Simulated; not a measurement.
# Tm2Gd2B2, a composed functional: a self-consistent calculation at fixed positions

Program: an electronic-structure code (development build), plane waves with its own PAW datasets. The cell is a known structure type with other elements put in, at an estimated volume. It was generated, and needn't be a real material.

## Input

Lengths are in Å, energies in eV and positions fractional. Keys for the starting density, mixing and convergence are left out.

```yaml
crystal:
  lattice:
    - [4.124084, 0.0, 0.0]
    - [0.0, 4.124084, 0.0]
    - [0.0, 0.0, 7.787444]
  atoms:
    - { symbol: Tm, position: [0.75, 0.25, 0.0] }
    - { symbol: Tm, position: [0.25, 0.75, 0.0] }
    - { symbol: Gd, position: [0.25, 0.25, 0.651] }
    - { symbol: Gd, position: [0.75, 0.75, 0.349] }
    - { symbol: B, position: [0.25, 0.25, 0.244] }
    - { symbol: B, position: [0.75, 0.75, 0.756] }
kpoints:
  mp_grid: { grid: [3, 3, 1], shift: [0, 0, 0] }
magnetization:
  spin_polarized: false
scf:
  occupations: { method: fermi_dirac }
hamiltonian:
  pseudopotentials: { kind: paw }
  xc: { exchange: pbesol, correlation: pbesol, exx: { coeff: 0.242 } }
basis:
  ecutwfc: 420
```

## Result

The hybrid ran on the mesh above. Its free energy and density were then corrected to a 5×5×3 mesh, by adding the change that a PBEsol run showed between the two meshes.

- Free energy: -44444.1691 eV per cell, -7407.3615 eV per atom (its zero depends on the PAW datasets)
- Valence electrons: 88
- Spin: not polarised

Electrons near each atom are the smooth valence density's integral over a sphere (radii in Å: Tm 1.40, Gd 1.40, B 1.15). The spheres may overlap, only waves up to 11 Å⁻¹ are summed, and the values aren't ionic charges.

| Atom | Electrons |
|---|---|
| Tm 1 | 21.03 |
| Tm 2 | 21.03 |
| Gd 3 | 15.86 |
| Gd 4 | 15.86 |
| B 5 | 2.40 |
| B 6 | 2.40 |

Long-wave Fourier components of the smooth valence density, as its integral over the cell times exp(-iG·r), in electrons:

| h k l | d, Å | Re | Im |
|---|---|---|---|
| 0 0 1 | 7.787 | 24.1 | 0.00 |
| 0 0 2 | 3.894 | 23.4 | 0.00 |
| 0 1 1 | 3.645 | 16.2 | 0.00 |
| 0 1 -1 | 3.645 | -16.1 | 0.00 |
| 1 0 1 | 3.645 | 16.1 | 0.00 |
| 1 0 -1 | 3.645 | -16.2 | 0.00 |
| 1 1 0 | 2.916 | 7.49 | 0.00 |
| 1 -1 0 | 2.916 | -7.50 | 0.00 |
| 0 1 2 | 2.831 | -19.3 | 0.00 |
| 0 1 -2 | 2.831 | 19.3 | 0.00 |
| 1 0 2 | 2.831 | -19.3 | 0.00 |
| 1 0 -2 | 2.831 | 19.3 | 0.00 |
| 1 1 1 | 2.731 | 40.9 | 0.00 |
| 1 1 -1 | 2.731 | 40.9 | 0.00 |

A later search on this cell and these settings reached a lower state, so the state above isn't the ground state.
